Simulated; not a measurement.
# Au2Cd2, HSE06: a self-consistent calculation at fixed positions

Program: an electronic-structure code (development build), plane waves with its own PAW datasets. The cell is strained, with displaced atoms. It was generated, and needn't be a real material.

## Input

Lengths are in Å, energies in eV and positions fractional. Keys for the starting density, mixing and convergence are left out.

```yaml
crystal:
  lattice:
    - [6.641486, 0.048639, -0.015575]
    - [0.024319, 3.25847, 0.00111]
    - [-0.007788, 0.00111, 3.305628]
  atoms:
    - { symbol: Au, position: [0.01193, 0.030875, 0.9823] }
    - { symbol: Au, position: [0.438131, 0.955324, 0.008913] }
    - { symbol: Cd, position: [0.233709, 0.573215, 0.424612] }
    - { symbol: Cd, position: [0.741669, 0.50803, 0.497698] }
kpoints:
  mp_grid: { grid: [2, 4, 4], shift: [0, 0, 0] }
magnetization:
  spin_polarized: false
scf:
  occupations: { method: fermi_dirac, width: 0.0145 }
hamiltonian:
  pseudopotentials: { kind: paw }
  xc: hse06
basis:
  ecutwfc: 420
```

## Result

The hybrid ran on the mesh above. Its free energy and density were then corrected to a 3×6×5 mesh, by adding the change that a PBE run showed between the two meshes.

- Free energy: -42820.1315 eV per cell, -10705.0329 eV per atom (its zero depends on the PAW datasets)
- Valence electrons: 78
- k-points at the start of the run: 20
- Spin: not polarised

Electrons near each atom are the smooth valence density's integral over a sphere (radii in Å: Au 1.40, Cd 1.40). The spheres may overlap, only waves up to 11 Å⁻¹ are summed, and the values aren't ionic charges.

| Atom | Electrons |
|---|---|
| Au 1 | 17.98 |
| Au 2 | 18.07 |
| Cd 3 | 19.26 |
| Cd 4 | 18.72 |

Long-wave Fourier components of the smooth valence density, as its integral over the cell times exp(-iG·r), in electrons:

| h k l | d, Å | Re | Im |
|---|---|---|---|
| 1 0 0 | 6.641 | 2.13 | -7.68 |
| 2 0 0 | 3.320 | -6.63 | 2.65 |
| 0 0 1 | 3.306 | -1.73 | -6.08 |
| 0 1 0 | 3.258 | -2.44 | 8.12 |
| 1 0 -1 | 2.965 | 6.31 | -8.07 |
| 1 0 1 | 2.954 | -5.76 | -5.48 |
| 1 1 0 | 2.942 | 6.78 | -11.1 |
| 1 -1 0 | 2.908 | -5.70 | -1.81 |
| 2 0 -1 | 2.348 | 36.2 | 2.40 |
| 2 1 0 | 2.343 | 34.4 | 2.60 |
| 2 0 1 | 2.337 | 35.0 | 13.7 |
| 0 1 1 | 2.321 | 39.2 | 0.99 |
| 0 1 -1 | 2.320 | 34.1 | -9.15 |
| 2 -1 0 | 2.309 | 35.7 | 12.9 |

This state isn't known to be the ground state.
